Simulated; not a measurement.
# CH4, r2SCAN: a self-consistent calculation at fixed positions

Program: an electronic-structure code (development build), plane waves with its own PAW datasets. The system is an isolated atom, molecule or cluster in a periodic box.

## Input

Lengths are in Å, energies in eV and positions fractional. Keys for the starting density, mixing and convergence are left out.

```yaml
crystal:
  lattice:
    - [8.876301, 0.0, 0.0]
    - [0.0, 8.862852, 0.0]
    - [0.0, 0.0, 8.503217]
  atoms:
    - { symbol: C, position: [0.495645244, 0.494195045, 0.497921962] }
    - { symbol: H, position: [0.404577661, 0.516834931, 0.577671242] }
    - { symbol: H, position: [0.465153143, 0.405191572, 0.422328758] }
    - { symbol: H, position: [0.51773885, 0.594808428, 0.43047433] }
    - { symbol: H, position: [0.595422339, 0.465093034, 0.563054401] }
kpoints:
  mp_grid: { grid: [1, 1, 1], shift: [0.0, 0.0, 0.0] }
magnetization:
  spin_polarized: false
scf:
  occupations: { method: fixed }
  lower_state_search: "off"
hamiltonian:
  pseudopotentials: { kind: paw }
  xc: r2scan
basis:
  ecutwfc: 500
```

## Result

- Free energy: -316.6670 eV per cell, -63.3334 eV per atom (its zero depends on the PAW datasets)
- Valence electrons: 8
- k-points at the start of the run: 1
- Spin: not polarised

Electrons near each atom are the smooth valence density's integral over a sphere (radii in Å: C 1.06, H 0.66). The spheres may overlap, only waves up to 11 Å⁻¹ are summed, and the values aren't ionic charges.

| Atom | Electrons |
|---|---|
| C 1 | 4.70 |
| H 2 | 0.90 |
| H 3 | 0.92 |
| H 4 | 0.89 |
| H 5 | 0.89 |

Long-wave Fourier components of the smooth valence density, as its integral over the cell times exp(-iG·r), in electrons:

| h k l | d, Å | Re | Im |
|---|---|---|---|
| 1 0 0 | 8.876 | -7.23 | -0.20 |
| 0 1 0 | 8.863 | -7.23 | -0.24 |
| 0 0 1 | 8.503 | -7.17 | -0.08 |
| 1 1 0 | 6.272 | 6.52 | 0.39 |
| 1 -1 0 | 6.272 | 6.53 | -0.02 |
| 1 0 1 | 6.140 | 6.48 | 0.34 |
| 1 0 -1 | 6.140 | 6.49 | -0.02 |
| 0 1 1 | 6.136 | 6.50 | 0.18 |
| 0 1 -1 | 6.136 | 6.48 | 0.24 |
| 1 1 1 | 5.047 | -5.88 | -0.28 |
| 1 1 -1 | 5.047 | -5.86 | -0.38 |
| 1 -1 1 | 5.047 | -5.87 | -0.15 |
| 1 -1 -1 | 5.047 | -5.88 | 0.22 |
| 2 0 0 | 4.438 | 5.34 | 0.34 |

This state isn't known to be the ground state.
